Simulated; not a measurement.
# Li4Sn2Zn2Ge, PBE: a self-consistent calculation at fixed positions

Program: an electronic-structure code (development build), plane waves with its own PAW datasets. The cell is a crystal's, with a point defect. It was generated, and needn't be a real material.

## Input

Lengths are in Å, energies in eV and positions fractional. Keys for the starting density, mixing and convergence are left out.

```yaml
crystal:
  lattice:
    - [-3.518954, 0.020791, 3.669957]
    - [3.37691, 0.012614, 3.527913]
    - [-0.008177, 7.27138, 0.033405]
  atoms:
    - { symbol: Li, position: [0.963392, 0.52004, 0.267829] }
    - { symbol: Li, position: [0.518138, 0.961393, 0.751255] }
    - { symbol: Li, position: [0.999536, 0.49577, 0.743626] }
    - { symbol: Li, position: [0.523636, 0.984024, 0.22999] }
    - { symbol: Sn, position: [0.969533, 0.986324, 0.004289] }
    - { symbol: Sn, position: [0.513768, 0.532552, 0.500621] }
    - { symbol: Zn, position: [0.0238, 0.010823, 0.496336] }
    - { symbol: Zn, position: [0.50012, 0.509202, 0.001998] }
    - { symbol: Ge, position: [0.865707, 0.39501, 0.003163] }
kpoints:
  mp_grid: { grid: [4, 4, 3], shift: [0.0, 0.0, 0.0] }
magnetization:
  spin_polarized: false
scf:
  occupations: { method: fermi_dirac, width: 0.0366 }
  lower_state_search: "off"
hamiltonian:
  pseudopotentials: { kind: paw }
  xc: pbe
basis:
  ecutwfc: 420
```

## Result

- Free energy: -23794.8151 eV per cell, -2643.8683 eV per atom (its zero depends on the PAW datasets)
- Energy extrapolated to zero smearing: -23794.8027 eV per cell
- Valence electrons: 78
- k-points at the start of the run: 26
- Spin: not polarised

Electrons near each atom are the smooth valence density's integral over a sphere (radii in Å: Li 1.40, Sn 1.40, Zn 1.40, Ge 1.40). The spheres may overlap, only waves up to 11 Å⁻¹ are summed, and the values aren't ionic charges.

| Atom | Electrons |
|---|---|
| Li 1 | 3.00 |
| Li 2 | 2.56 |
| Li 3 | 3.02 |
| Li 4 | 2.56 |
| Sn 5 | 12.69 |
| Sn 6 | 12.14 |
| Zn 7 | 10.90 |
| Zn 8 | 11.62 |
| Ge 9 | 14.21 |

Long-wave Fourier components of the smooth valence density, as its integral over the cell times exp(-iG·r), in electrons:

| h k l | d, Å | Re | Im |
|---|---|---|---|
| 0 0 1 | 7.271 | 12.9 | -0.92 |
| 1 0 0 | 5.080 | 7.77 | 11.8 |
| 0 1 0 | 4.879 | -9.42 | -3.15 |
| 1 0 1 | 4.180 | 8.66 | 10.5 |
| 1 0 -1 | 4.149 | 7.08 | 11.5 |
| 0 1 1 | 4.061 | -7.72 | -7.17 |
| 0 1 -1 | 4.043 | -7.52 | -6.54 |
| 0 0 2 | 3.636 | 40.1 | -1.00 |
| 1 1 0 | 3.597 | 27.5 | -13.9 |
| 1 -1 0 | 3.446 | 18.2 | 0.42 |
| 1 1 1 | 3.236 | -0.35 | -4.40 |
| 1 1 -1 | 3.212 | -0.39 | -3.40 |
| 1 -1 1 | 3.116 | -10.7 | -1.02 |
| 1 -1 -1 | 3.111 | -8.81 | -0.25 |

This state isn't known to be the ground state.
